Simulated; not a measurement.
# Rh3BLu, r2SCAN: a self-consistent calculation at fixed positions

Program: an electronic-structure code (development build), plane waves with its own PAW datasets. The cell is strained, with displaced atoms. It was generated, and needn't be a real material.

## Input

Lengths are in Å, energies in eV and positions fractional. Keys for the starting density, mixing and convergence are left out.

```yaml
crystal:
  lattice:
    - [3.941866, 0.019053, 0.085634]
    - [0.019053, 4.061714, -0.027447]
    - [0.085634, -0.027447, 4.050305]
  atoms:
    - { symbol: Rh, position: [0.006913, 0.491812, 0.503584] }
    - { symbol: Rh, position: [0.495595, 0.999856, 0.501519] }
    - { symbol: Rh, position: [0.495953, 0.504356, 0.006726] }
    - { symbol: B, position: [0.517447, 0.492001, 0.491256] }
    - { symbol: Lu, position: [0.986709, 0.005269, 0.017213] }
kpoints:
  mp_grid: { grid: [5, 5, 5], shift: [0.5, 0.0, 0.5] }
magnetization:
  spin_polarized: false
scf:
  occupations: { method: fermi_dirac }
  lower_state_search: "off"
hamiltonian:
  pseudopotentials: { kind: paw }
  xc: r2scan
basis:
  ecutwfc: 500
```

## Result

- Free energy: -34149.8086 eV per cell, -6829.9617 eV per atom (its zero depends on the PAW datasets)
- Energy extrapolated to zero smearing: -34149.7629 eV per cell
- Valence electrons: 79
- k-points at the start of the run: 63
- Spin: not polarised

Electrons near each atom are the smooth valence density's integral over a sphere (radii in Å: Rh 1.40, B 1.15, Lu 1.40). The spheres may overlap, only waves up to 11 Å⁻¹ are summed, and the values aren't ionic charges.

| Atom | Electrons |
|---|---|
| Rh 1 | 16.86 |
| Rh 2 | 16.76 |
| Rh 3 | 16.77 |
| B 4 | 3.92 |
| Lu 5 | 23.16 |

Long-wave Fourier components of the smooth valence density, as its integral over the cell times exp(-iG·r), in electrons:

| h k l | d, Å | Re | Im |
|---|---|---|---|
| 0 1 0 | 4.061 | 4.93 | -1.07 |
| 0 0 1 | 4.047 | 4.80 | -2.41 |
| 1 0 0 | 3.939 | 4.88 | 0.62 |
| 0 1 -1 | 2.887 | 7.63 | 1.76 |
| 1 0 1 | 2.885 | 7.72 | 0.56 |
| 0 1 1 | 2.847 | 7.49 | -1.10 |
| 1 1 0 | 2.842 | 7.63 | 0.36 |
| 1 -1 0 | 2.814 | 7.52 | 2.94 |
| 1 0 -1 | 2.764 | 7.25 | 2.80 |
| 1 -1 1 | 2.355 | 38.7 | -0.53 |
| 1 1 1 | 2.349 | 38.6 | -1.17 |
| 1 1 -1 | 2.303 | 37.6 | 3.24 |
| 1 -1 -1 | 2.268 | 36.8 | 3.79 |
| 0 2 0 | 2.031 | 33.6 | -0.44 |

This state isn't known to be the ground state.
